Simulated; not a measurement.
# Si4Nd2, r2SCAN: a self-consistent calculation at fixed positions

Program: an electronic-structure code (development build), plane waves with its own PAW datasets. The cell is strained, with displaced atoms. It was generated, and needn't be a real material.

## Input

Lengths are in Å, energies in eV and positions fractional. Keys for the starting density, mixing and convergence are left out.

```yaml
crystal:
  lattice:
    - [0.000325, 4.140089, -0.022436]
    - [4.13269, 0.000325, 0.039864]
    - [2.000762, 2.10721, -6.838752]
  atoms:
    - { symbol: Si, position: [0.409518, 0.416412, 0.188439] }
    - { symbol: Si, position: [0.165012, 0.646564, 0.664208] }
    - { symbol: Si, position: [0.31841, 0.872819, 0.331968] }
    - { symbol: Si, position: [0.548594, 0.598467, 0.842696] }
    - { symbol: Nd, position: [0.98992, 0.036814, 0.006626] }
    - { symbol: Nd, position: [0.763922, 0.236857, 0.500426] }
kpoints:
  mp_grid: { grid: [5, 5, 3], shift: [0.0, 0.5, 0.5] }
magnetization:
  spin_polarized: false
scf:
  occupations: { method: fermi_dirac }
  lower_state_search: standard
hamiltonian:
  pseudopotentials: { kind: paw }
  xc: r2scan
basis:
  ecutwfc: 500
```

## Result

- Free energy: -17245.1513 eV per cell, -2874.1919 eV per atom (its zero depends on the PAW datasets)
- Energy extrapolated to zero smearing: -17244.8360 eV per cell
- Valence electrons: 44
- k-points at the start of the run: 38
- Spin: not polarised

Electrons near each atom are the smooth valence density's integral over a sphere (radii in Å: Si 1.40, Nd 1.40). The spheres may overlap, only waves up to 11 Å⁻¹ are summed, and the values aren't ionic charges.

| Atom | Electrons |
|---|---|
| Si 1 | 3.73 |
| Si 2 | 3.62 |
| Si 3 | 3.79 |
| Si 4 | 3.57 |
| Nd 5 | 11.59 |
| Nd 6 | 11.62 |

Long-wave Fourier components of the smooth valence density, as its integral over the cell times exp(-iG·r), in electrons:

| h k l | d, Å | Re | Im |
|---|---|---|---|
| 0 0 1 | 6.846 | -0.27 | -0.80 |
| 0 1 0 | 3.977 | 6.20 | -7.72 |
| 1 0 1 | 3.975 | 4.63 | -5.35 |
| 1 0 0 | 3.951 | 6.16 | 5.31 |
| 0 1 1 | 3.935 | 4.14 | 3.14 |
| 0 0 2 | 3.423 | 12.0 | -0.35 |
| 0 1 -1 | 3.093 | 6.30 | 5.90 |
| 1 0 2 | 3.083 | 7.76 | 6.58 |
| 1 0 -1 | 3.050 | 5.85 | -5.79 |
| 0 1 2 | 3.034 | 6.85 | -8.15 |
| 1 1 1 | 2.925 | -0.14 | -1.29 |
| 1 -1 0 | 2.924 | -0.16 | 3.06 |
| 1 -1 1 | 2.710 | 11.9 | 0.52 |
| 1 1 0 | 2.696 | 12.4 | -0.91 |

This state isn't known to be the ground state.
